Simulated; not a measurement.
# InAg2Tm, PBE: a self-consistent calculation at fixed positions

Program: an electronic-structure code (development build), plane waves with its own PAW datasets. The cell is strained, with displaced atoms. It was generated, and needn't be a real material.

## Input

Lengths are in Å, energies in eV and positions fractional. Keys for the starting density, mixing and convergence are left out.

```yaml
crystal:
  lattice:
    - [-0.069313, 3.35466, 3.507152]
    - [3.368269, -0.024386, 3.462225]
    - [3.341984, 3.283449, 0.001899]
  atoms:
    - { symbol: In, position: [0.030596, 0.968949, 0.018031] }
    - { symbol: Ag, position: [0.248193, 0.297521, 0.195871] }
    - { symbol: Ag, position: [0.732908, 0.761128, 0.69217] }
    - { symbol: Tm, position: [0.435687, 0.498871, 0.519498] }
kpoints:
  mp_grid: { grid: [5, 5, 5], shift: [0.5, 0.0, 0.5] }
magnetization:
  spin_polarized: false
scf:
  occupations: { method: fermi_dirac }
  lower_state_search: "off"
hamiltonian:
  pseudopotentials: { kind: paw }
  xc: pbe
basis:
  ecutwfc: 420
```

## Result

- Free energy: -33690.6026 eV per cell, -8422.6506 eV per atom (its zero depends on the PAW datasets)
- Energy extrapolated to zero smearing: -33690.3959 eV per cell
- Valence electrons: 74
- k-points at the start of the run: 63
- Spin: not polarised

Electrons near each atom are the smooth valence density's integral over a sphere (radii in Å: In 1.40, Ag 1.40, Tm 1.40). The spheres may overlap, only waves up to 11 Å⁻¹ are summed, and the values aren't ionic charges.

| Atom | Electrons |
|---|---|
| In 1 | 11.64 |
| Ag 2 | 18.26 |
| Ag 3 | 18.20 |
| Tm 4 | 21.07 |

Long-wave Fourier components of the smooth valence density, as its integral over the cell times exp(-iG·r), in electrons:

| h k l | d, Å | Re | Im |
|---|---|---|---|
| 1 0 0 | 3.998 | -8.92 | -9.02 |
| 0 1 0 | 3.929 | -12.3 | 2.29 |
| 1 1 1 | 3.889 | -3.07 | -4.98 |
| 0 0 1 | 3.885 | -8.98 | 1.05 |
| 1 1 0 | 3.483 | -3.06 | 10.3 |
| 0 1 1 | 3.389 | -1.73 | -5.81 |
| 1 0 1 | 3.330 | -0.90 | -8.66 |
| 1 0 -1 | 2.444 | 38.2 | 0.36 |
| 2 1 1 | 2.423 | 35.9 | 12.7 |
| 1 2 1 | 2.414 | 39.0 | 5.33 |
| 1 -1 0 | 2.409 | 38.3 | 8.03 |
| 0 1 -1 | 2.391 | 36.7 | -6.94 |
| 1 1 2 | 2.342 | 35.4 | 11.8 |
| 2 1 0 | 2.107 | 0.32 | -10.2 |

This state isn't known to be the ground state.
